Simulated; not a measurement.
# O2Sb4Ba4Mn4, r2SCAN: a self-consistent calculation at fixed positions

Program: an electronic-structure code (development build), plane waves with its own PAW datasets. The cell is a slab in vacuum. It was generated, and needn't be a real material.

## Input

Lengths are in Å, energies in eV and positions fractional. Keys for the starting density, mixing and convergence are left out.

```yaml
crystal:
  lattice:
    - [20.105905, 0.0, 0.0]
    - [-0.005806, -4.722948, 0.0]
    - [0.0, 0.0, 20.0291751]
  atoms:
    - { symbol: O, position: [0.745153, 0.235335, 0.56399895] }
    - { symbol: O, position: [0.249483, 0.27224, 0.43270484] }
    - { symbol: Sb, position: [0.391347, 0.263579, 0.57446035] }
    - { symbol: Sb, position: [0.887189, 0.245268, 0.43598127] }
    - { symbol: Sb, position: [0.108852, 0.228407, 0.57561907] }
    - { symbol: Sb, position: [0.610673, 0.26248, 0.43596546] }
    - { symbol: Ba, position: [0.257404, 0.746584, 0.50030385] }
    - { symbol: Ba, position: [0.744584, 0.732564, 0.49946348] }
    - { symbol: Ba, position: [0.999882, 0.758057, 0.49869826] }
    - { symbol: Ba, position: [0.498114, 0.759454, 0.49881953] }
    - { symbol: Mn, position: [0.65228, 0.231182, 0.56673492] }
    - { symbol: Mn, position: [0.141002, 0.220025, 0.42438093] }
    - { symbol: Mn, position: [0.846889, 0.281474, 0.56170986] }
    - { symbol: Mn, position: [0.352432, 0.244585, 0.43419047] }
kpoints:
  mp_grid: { grid: [1, 4, 1], shift: [0.5, 0.0, 0.0] }
magnetization:
  spin_polarized: false
scf:
  occupations: { method: fermi_dirac }
  lower_state_search: "off"
hamiltonian:
  pseudopotentials: { kind: paw }
  xc: r2scan
efield:
  axis: 3
  dipole_correction: true
  amplitude: 0.052
basis:
  ecutwfc: 500
```

## Result

- Free energy: -66593.5052 eV per cell, -4756.6789 eV per atom (its zero depends on the PAW datasets)
- Energy extrapolated to zero smearing: -66593.1245 eV per cell
- Valence electrons: 172
- k-points at the start of the run: 3
- Spin: not polarised

Electrons near each atom are the smooth valence density's integral over a sphere (radii in Å: O 0.95, Sb 1.40, Ba 1.40, Mn 1.40). The spheres may overlap, only waves up to 11 Å⁻¹ are summed, and the values aren't ionic charges.

| Atom | Electrons |
|---|---|
| O 1 | 5.64 |
| O 2 | 5.56 |
| Sb 3 | 13.00 |
| Sb 4 | 13.07 |
| Sb 5 | 12.95 |
| Sb 6 | 13.05 |
| Ba 7 | 7.33 |
| Ba 8 | 7.35 |
| Ba 9 | 7.32 |
| Ba 10 | 7.32 |
| Mn 11 | 14.31 |
| Mn 12 | 13.83 |
| Mn 13 | 14.09 |
| Mn 14 | 13.99 |

Long-wave Fourier components of the smooth valence density, as its integral over the cell times exp(-iG·r), in electrons:

| h k l | d, Å | Re | Im |
|---|---|---|---|
| 1 0 0 | 20.106 | -0.66 | 1.24 |
| 0 0 1 | 20.029 | -157 | 0.46 |
| 1 0 1 | 14.190 | -7.32 | -3.04 |
| 1 0 -1 | 14.190 | 8.97 | -1.17 |
| 2 0 0 | 10.053 | -18.0 | -0.23 |
| 0 0 2 | 10.015 | 118 | -0.49 |
| 2 0 1 | 8.985 | 16.3 | -0.51 |
| 2 0 -1 | 8.985 | 16.7 | -0.29 |
| 1 0 2 | 8.964 | 13.9 | 5.66 |
| 1 0 -2 | 8.964 | -16.4 | 2.83 |
| 2 0 2 | 7.095 | -12.0 | 2.49 |
| 2 0 -2 | 7.095 | -12.5 | 1.51 |
| 3 0 0 | 6.702 | 2.53 | -5.00 |
| 0 0 3 | 6.676 | -64.7 | -0.03 |

This state isn't known to be the ground state.
